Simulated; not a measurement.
# Lu4S7Mg2, a composed functional: a self-consistent calculation at fixed positions

Program: an electronic-structure code (development build), plane waves with its own PAW datasets. The cell is a crystal's, with a point defect. It was generated, and needn't be a real material.

## Input

Lengths are in Å, energies in eV and positions fractional. Keys for the starting density, mixing and convergence are left out.

```yaml
crystal:
  lattice:
    - [0.00424, 5.502835, 5.490155]
    - [5.548811, 0.060589, 5.433806]
    - [5.572619, 5.470294, 0.036781]
  atoms:
    - { symbol: Lu, position: [0.63933, 0.607911, 0.633511] }
    - { symbol: Lu, position: [0.13548, 0.617395, 0.628243] }
    - { symbol: Lu, position: [0.638235, 0.601597, 0.104865] }
    - { symbol: Lu, position: [0.636234, 0.096574, 0.659294] }
    - { symbol: S, position: [0.378271, 0.38339, 0.380053] }
    - { symbol: S, position: [0.370324, 0.874437, 0.876765] }
    - { symbol: S, position: [0.374401, 0.36783, 0.888613] }
    - { symbol: S, position: [0.876571, 0.379157, 0.854248] }
    - { symbol: S, position: [0.861824, 0.358342, 0.407227] }
    - { symbol: S, position: [0.877533, 0.901188, 0.851193] }
    - { symbol: S, position: [0.355471, 0.875914, 0.396526] }
    - { symbol: Mg, position: [0.004166, 0.963227, 0.031983] }
    - { symbol: Mg, position: [0.262774, 0.250689, 0.253228] }
kpoints:
  mp_grid: { grid: [3, 3, 3], shift: [0.5, 0.5, 0.5] }
magnetization:
  spin_polarized: false
scf:
  occupations: { method: fermi_dirac }
  lower_state_search: "off"
hamiltonian:
  pseudopotentials: { kind: paw }
  xc:
    exchange: { pbe: { weight: 1.0, kappa: 0.774, mu: 0.2015 } }
    correlation: { pbe: { weight: 1.0, beta: 0.0835 } }
basis:
  ecutwfc: 420
```

## Result

- Free energy: -68928.4906 eV per cell, -5302.1916 eV per atom (its zero depends on the PAW datasets)
- Energy extrapolated to zero smearing: -68928.4684 eV per cell
- Valence electrons: 162
- k-points at the start of the run: 14
- Spin: not polarised

Electrons near each atom are the smooth valence density's integral over a sphere (radii in Å: Lu 1.40, S 1.32, Mg 1.40). The spheres may overlap, only waves up to 11 Å⁻¹ are summed, and the values aren't ionic charges.

| Atom | Electrons |
|---|---|
| Lu 1 | 22.82 |
| Lu 2 | 22.80 |
| Lu 3 | 22.77 |
| Lu 4 | 22.92 |
| S 5 | 5.43 |
| S 6 | 5.42 |
| S 7 | 5.43 |
| S 8 | 5.47 |
| S 9 | 5.40 |
| S 10 | 5.48 |
| S 11 | 5.38 |
| Mg 12 | 8.94 |
| Mg 13 | 9.18 |

Long-wave Fourier components of the smooth valence density, as its integral over the cell times exp(-iG·r), in electrons:

| h k l | d, Å | Re | Im |
|---|---|---|---|
| 1 1 1 | 6.374 | -23.5 | -19.7 |
| 1 0 0 | 6.367 | -23.9 | 21.4 |
| 0 0 1 | 6.315 | -14.8 | 32.9 |
| 0 1 0 | 6.279 | -27.6 | 18.4 |
| 0 1 1 | 5.559 | -2.76 | 4.46 |
| 1 0 1 | 5.456 | -10.4 | 4.57 |
| 1 1 0 | 5.443 | 2.05 | -2.30 |
| 1 1 2 | 3.904 | 18.9 | -14.1 |
| 1 0 -1 | 3.896 | 19.3 | 6.16 |
| 2 1 1 | 3.887 | 11.6 | 2.28 |
| 1 -1 0 | 3.884 | 11.4 | -3.89 |
| 1 2 1 | 3.882 | 10.7 | 6.48 |
| 0 1 -1 | 3.821 | 19.3 | -0.52 |
| 1 2 2 | 3.346 | 38.0 | -25.8 |

This state isn't known to be the ground state.
